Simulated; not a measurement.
# K2As2Al2O7, BLYP: a self-consistent calculation at fixed positions

Program: an electronic-structure code (development build), plane waves with its own PAW datasets. The cell is a known structure type with other elements put in, then strained and with its atoms displaced. It was generated, and needn't be a real material.

## Input

Lengths are in Å, energies in eV and positions fractional. Keys for the starting density, mixing and convergence are left out.

```yaml
crystal:
  lattice:
    - [5.546075, -0.017547, 0.023449]
    - [-2.788234, 4.819916, -0.025203]
    - [0.033492, -0.02223, 7.927953]
  atoms:
    - { symbol: K, position: [0.30775, 0.682678, 0.586678] }
    - { symbol: K, position: [0.651374, 0.305173, 0.437193] }
    - { symbol: As, position: [0.327164, 0.696034, 0.14639] }
    - { symbol: As, position: [0.656447, 0.352347, 0.85923] }
    - { symbol: Al, position: [0.020554, 0.030438, 0.195955] }
    - { symbol: Al, position: [0.008741, 0.00723, 0.794532] }
    - { symbol: O, position: [0.163466, 0.811371, 0.27727] }
    - { symbol: O, position: [0.16016, 0.316972, 0.305409] }
    - { symbol: O, position: [0.665801, 0.782819, 0.312563] }
    - { symbol: O, position: [0.830352, 0.166571, 0.712569] }
    - { symbol: O, position: [0.331418, 0.157637, 0.678773] }
    - { symbol: O, position: [0.821464, 0.672996, 0.699347] }
    - { symbol: O, position: [0.047167, 0.024122, 0.008361] }
kpoints:
  mp_grid: { grid: [4, 4, 3], shift: [0.0, 0.0, 0.5] }
magnetization:
  spin_polarized: false
scf:
  occupations: { method: fermi_dirac }
  lower_state_search: "off"
hamiltonian:
  pseudopotentials: { kind: paw }
  xc: blyp
basis:
  ecutwfc: 420
```

## Result

- Free energy: -17894.0529 eV per cell, -1376.4656 eV per atom (its zero depends on the PAW datasets)
- Energy extrapolated to zero smearing: -17894.0526 eV per cell
- Valence electrons: 96
- k-points at the start of the run: 26
- Spin: not polarised

Electrons near each atom are the smooth valence density's integral over a sphere (radii in Å: K 1.40, As 1.40, Al 1.40, O 0.95). The spheres may overlap, only waves up to 11 Å⁻¹ are summed, and the values aren't ionic charges.

| Atom | Electrons |
|---|---|
| K 1 | 7.87 |
| K 2 | 7.89 |
| As 3 | 14.41 |
| As 4 | 13.80 |
| Al 5 | 5.41 |
| Al 6 | 4.48 |
| O 7 | 5.82 |
| O 8 | 5.72 |
| O 9 | 5.56 |
| O 10 | 5.67 |
| O 11 | 5.66 |
| O 12 | 5.68 |
| O 13 | 5.98 |

Long-wave Fourier components of the smooth valence density, as its integral over the cell times exp(-iG·r), in electrons:

| h k l | d, Å | Re | Im |
|---|---|---|---|
| 0 0 1 | 7.928 | -1.08 | 0.29 |
| 1 -1 0 | 4.818 | -5.99 | -4.66 |
| 0 1 0 | 4.811 | -4.22 | 1.28 |
| 1 0 0 | 4.792 | -5.52 | -3.00 |
| 1 -1 1 | 4.136 | 20.7 | -0.16 |
| 0 1 -1 | 4.123 | -17.0 | 1.91 |
| 1 0 1 | 4.109 | -16.7 | -2.71 |
| 0 1 1 | 4.103 | 21.7 | -0.23 |
| 1 -1 -1 | 4.099 | -15.4 | -2.64 |
| 1 0 -1 | 4.093 | 23.1 | -0.28 |
| 0 0 2 | 3.964 | -18.9 | -2.32 |
| 1 -1 2 | 3.076 | 14.8 | 3.02 |
| 0 1 -2 | 3.068 | -19.5 | 0.21 |
| 1 0 2 | 3.061 | -23.8 | -2.05 |

This state isn't known to be the ground state.
